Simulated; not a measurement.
# Ca6Ga2O2, a composed functional: a self-consistent calculation at fixed positions

Program: an electronic-structure code (development build), plane waves with its own PAW datasets. The cell is disordered. It was generated, and needn't be a real material.

## Input

Lengths are in Å, energies in eV and positions fractional. Keys for the starting density, mixing and convergence are left out.

```yaml
crystal:
  lattice:
    - [5.146192, -1.624179, 0.419405]
    - [-0.515358, 6.492917, -1.147843]
    - [-1.250409, 0.958933, 6.888996]
  atoms:
    - { symbol: Ca, position: [0.129564, 0.565934, 0.385087] }
    - { symbol: Ca, position: [0.025924, 0.958741, 0.951749] }
    - { symbol: Ca, position: [0.624329, 0.617279, 0.189872] }
    - { symbol: Ca, position: [0.455067, 0.708385, 0.770822] }
    - { symbol: Ca, position: [0.538537, 0.137657, 0.550122] }
    - { symbol: Ca, position: [0.622526, 0.172165, 0.008944] }
    - { symbol: Ga, position: [0.014304, 0.122361, 0.454043] }
    - { symbol: Ga, position: [0.057283, 0.545383, 0.987888] }
    - { symbol: O, position: [0.335683, 0.924288, 0.230205] }
    - { symbol: O, position: [0.267481, 0.259922, 0.752913] }
kpoints:
  mp_grid: { grid: [4, 3, 3], shift: [0.5, 0.5, 0.0] }
magnetization:
  spin_polarized: false
scf:
  occupations: { method: fermi_dirac }
  lower_state_search: "off"
hamiltonian:
  pseudopotentials: { kind: paw }
  xc:
    exchange: { pbe: { weight: 1.0, kappa: 0.726, mu: 0.1348 } }
    correlation: lda
basis:
  ecutwfc: 420
```

## Result

- Free energy: -19576.4956 eV per cell, -1957.6496 eV per atom (its zero depends on the PAW datasets)
- Energy extrapolated to zero smearing: -19576.3795 eV per cell
- Valence electrons: 98
- k-points at the start of the run: 18
- Spin: not polarised

Electrons near each atom are the smooth valence density's integral over a sphere (radii in Å: Ca 1.40, Ga 1.40, O 0.95). The spheres may overlap, only waves up to 11 Å⁻¹ are summed, and the values aren't ionic charges.

| Atom | Electrons |
|---|---|
| Ca 1 | 8.61 |
| Ca 2 | 8.61 |
| Ca 3 | 8.57 |
| Ca 4 | 8.63 |
| Ca 5 | 8.53 |
| Ca 6 | 8.62 |
| Ga 7 | 11.89 |
| Ga 8 | 12.13 |
| O 9 | 5.52 |
| O 10 | 5.51 |

Long-wave Fourier components of the smooth valence density, as its integral over the cell times exp(-iG·r), in electrons:

| h k l | d, Å | Re | Im |
|---|---|---|---|
| 0 0 1 | 6.981 | 7.90 | -2.87 |
| 0 1 0 | 6.092 | 3.25 | -2.44 |
| 1 0 0 | 4.943 | 5.30 | -11.4 |
| 1 -1 0 | 4.876 | -7.80 | 5.04 |
| 0 1 -1 | 4.784 | -14.7 | 8.84 |
| 0 1 1 | 4.419 | -3.28 | 14.6 |
| 1 0 -1 | 4.362 | -2.82 | 9.54 |
| 1 -1 -1 | 4.173 | -2.53 | -12.9 |
| 1 -1 1 | 3.843 | -10.6 | -3.05 |
| 1 0 1 | 3.770 | 4.88 | -1.10 |
| 0 0 2 | 3.491 | 15.0 | 8.70 |
| 1 1 0 | 3.267 | -0.30 | 0.91 |
| 1 -2 0 | 3.209 | 15.8 | -4.82 |
| 0 1 -2 | 3.139 | 8.62 | -14.8 |

This state isn't known to be the ground state.
